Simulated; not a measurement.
# Tl2Cl8Cs2, RPBE: a self-consistent calculation at fixed positions

Program: an electronic-structure code (development build), plane waves with its own PAW datasets. The cell is a known structure type with other elements put in, at an estimated volume, with no exact symmetry. It was generated, and needn't be a real material.

## Input

Lengths are in Å, energies in eV and positions fractional. Keys for the starting density, mixing and convergence are left out.

```yaml
crystal:
  lattice:
    - [0.09105548, 7.17012274, 0.21236805]
    - [6.85567062, 0.09105548, 0.06635632]
    - [3.39957871, 3.39444806, -8.04327304]
  atoms:
    - { symbol: Tl, position: [0.394398, 0.130071, 0.742005] }
    - { symbol: Tl, position: [0.633151, 0.889672, 0.247724] }
    - { symbol: Cl, position: [0.718405, 0.365855, 0.585288] }
    - { symbol: Cl, position: [0.867944, 0.712481, 0.069396] }
    - { symbol: Cl, position: [0.205874, 0.05177, 0.578774] }
    - { symbol: Cl, position: [0.546552, 0.22419, 0.070493] }
    - { symbol: Cl, position: [0.309699, 0.6414, 0.419557] }
    - { symbol: Cl, position: [0.111046, 0.284084, 0.922825] }
    - { symbol: Cl, position: [0.808907, 0.929292, 0.404702] }
    - { symbol: Cl, position: [0.442288, 0.773359, 0.939385] }
    - { symbol: Cs, position: [0.858406, 0.627531, 0.747624] }
    - { symbol: Cs, position: [0.152848, 0.38814, 0.238006] }
kpoints:
  mp_grid: { grid: [3, 3, 3], shift: [0.5, 0.0, 0.0] }
magnetization:
  spin_polarized: false
scf:
  occupations: { method: fermi_dirac }
  lower_state_search: "off"
hamiltonian:
  pseudopotentials: { kind: paw }
  xc: rpbe
basis:
  ecutwfc: 420
```

## Result

- Free energy: -42958.0954 eV per cell, -3579.8413 eV per atom (its zero depends on the PAW datasets)
- Energy extrapolated to zero smearing: -42958.0953 eV per cell
- Valence electrons: 100
- k-points at the start of the run: 14
- Spin: not polarised

Electrons near each atom are the smooth valence density's integral over a sphere (radii in Å: Tl 1.40, Cl 1.28, Cs 1.40). The spheres may overlap, only waves up to 11 Å⁻¹ are summed, and the values aren't ionic charges.

| Atom | Electrons |
|---|---|
| Tl 1 | 11.11 |
| Tl 2 | 11.25 |
| Cl 3 | 6.19 |
| Cl 4 | 6.20 |
| Cl 5 | 6.18 |
| Cl 6 | 6.21 |
| Cl 7 | 6.19 |
| Cl 8 | 6.17 |
| Cl 9 | 6.27 |
| Cl 10 | 6.19 |
| Cs 11 | 6.74 |
| Cs 12 | 6.74 |

Long-wave Fourier components of the smooth valence density, as its integral over the cell times exp(-iG·r), in electrons:

| h k l | d, Å | Re | Im |
|---|---|---|---|
| 0 0 1 | 8.171 | 1.29 | -0.48 |
| 1 0 0 | 6.702 | -10.0 | 1.34 |
| 1 0 1 | 6.422 | 7.00 | 0.48 |
| 0 1 0 | 6.360 | 8.37 | 0.39 |
| 0 1 1 | 6.281 | 9.02 | -1.42 |
| 1 1 1 | 5.014 | 2.25 | 0.68 |
| 1 -1 0 | 4.889 | 1.60 | -0.13 |
| 1 0 -1 | 4.462 | -10.8 | 0.48 |
| 1 1 0 | 4.379 | -26.3 | 1.90 |
| 0 1 -1 | 4.301 | -15.0 | 0.77 |
| 1 -1 -1 | 4.247 | -28.8 | 2.99 |
| 0 1 2 | 4.228 | -15.3 | 1.63 |
| 1 0 2 | 4.219 | 11.7 | -0.65 |
| 1 1 2 | 4.175 | 27.2 | -2.88 |

This state isn't known to be the ground state.
